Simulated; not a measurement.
# FeV, PBE: a self-consistent calculation at fixed positions

Program: an electronic-structure code (development build), plane waves with its own PAW datasets. The cell is a known structure type with other elements put in, then strained and with its atoms displaced. It was generated, and needn't be a real material.

## Input

Lengths are in Å, energies in eV and positions fractional. Keys for the starting density, mixing and convergence are left out.

```yaml
crystal:
  lattice:
    - [2.824973, 0.002683, -0.020991]
    - [0.002683, 2.890453, -0.025721]
    - [-0.020991, -0.025721, 2.844948]
  atoms:
    - { symbol: Fe, position: [0.474492, 0.547004, 0.53142] }
    - { symbol: V, position: [0.001751, 0.035441, 0.994607] }
kpoints:
  mp_grid: { grid: [6, 6, 6], shift: [0.0, 0.5, 0.0] }
magnetization:
  spin_polarized: false
scf:
  occupations: { method: fermi_dirac }
  lower_state_search: "off"
hamiltonian:
  pseudopotentials: { kind: paw }
  xc: pbe
basis:
  ecutwfc: 420
```

## Result

- Free energy: -7393.1049 eV per cell, -3696.5525 eV per atom (its zero depends on the PAW datasets)
- Energy extrapolated to zero smearing: -7393.0410 eV per cell
- Valence electrons: 29
- k-points at the start of the run: 108
- Spin: not polarised

Electrons near each atom are the smooth valence density's integral over a sphere (radii in Å: Fe 1.40, V 1.40). The spheres may overlap, only waves up to 11 Å⁻¹ are summed, and the values aren't ionic charges.

| Atom | Electrons |
|---|---|
| Fe 1 | 16.27 |
| V 2 | 12.71 |

Long-wave Fourier components of the smooth valence density, as the integral over the cell of the density times exp(-iG·r), in electrons:

| h k l | d, Å | Re | Im |
|---|---|---|---|
| 0 1 0 | 2.890 | -2.82 | 1.48 |
| 0 0 1 | 2.844 | -2.88 | 2.48 |
| 1 0 0 | 2.825 | -2.95 | -1.87 |
| 0 1 -1 | 2.046 | 14.1 | -2.30 |
| 1 1 0 | 2.022 | 13.9 | -2.46 |
| 1 0 -1 | 2.019 | 13.6 | 2.69 |
| 1 -1 0 | 2.018 | 13.1 | 4.90 |
| 0 1 1 | 2.009 | 12.9 | -5.03 |
| 1 0 1 | 1.990 | 13.9 | -0.18 |
| 1 1 -1 | 1.666 | -2.50 | -1.59 |
| 1 -1 1 | 1.648 | -2.24 | -0.65 |
| 1 -1 -1 | 1.645 | -1.03 | -3.28 |
| 1 1 1 | 1.630 | -2.04 | 1.30 |
| 0 2 0 | 1.445 | 7.72 | -4.58 |

This state isn't known to be the ground state. Spin polarisation was switched off, and a magnetic state may lie much lower.
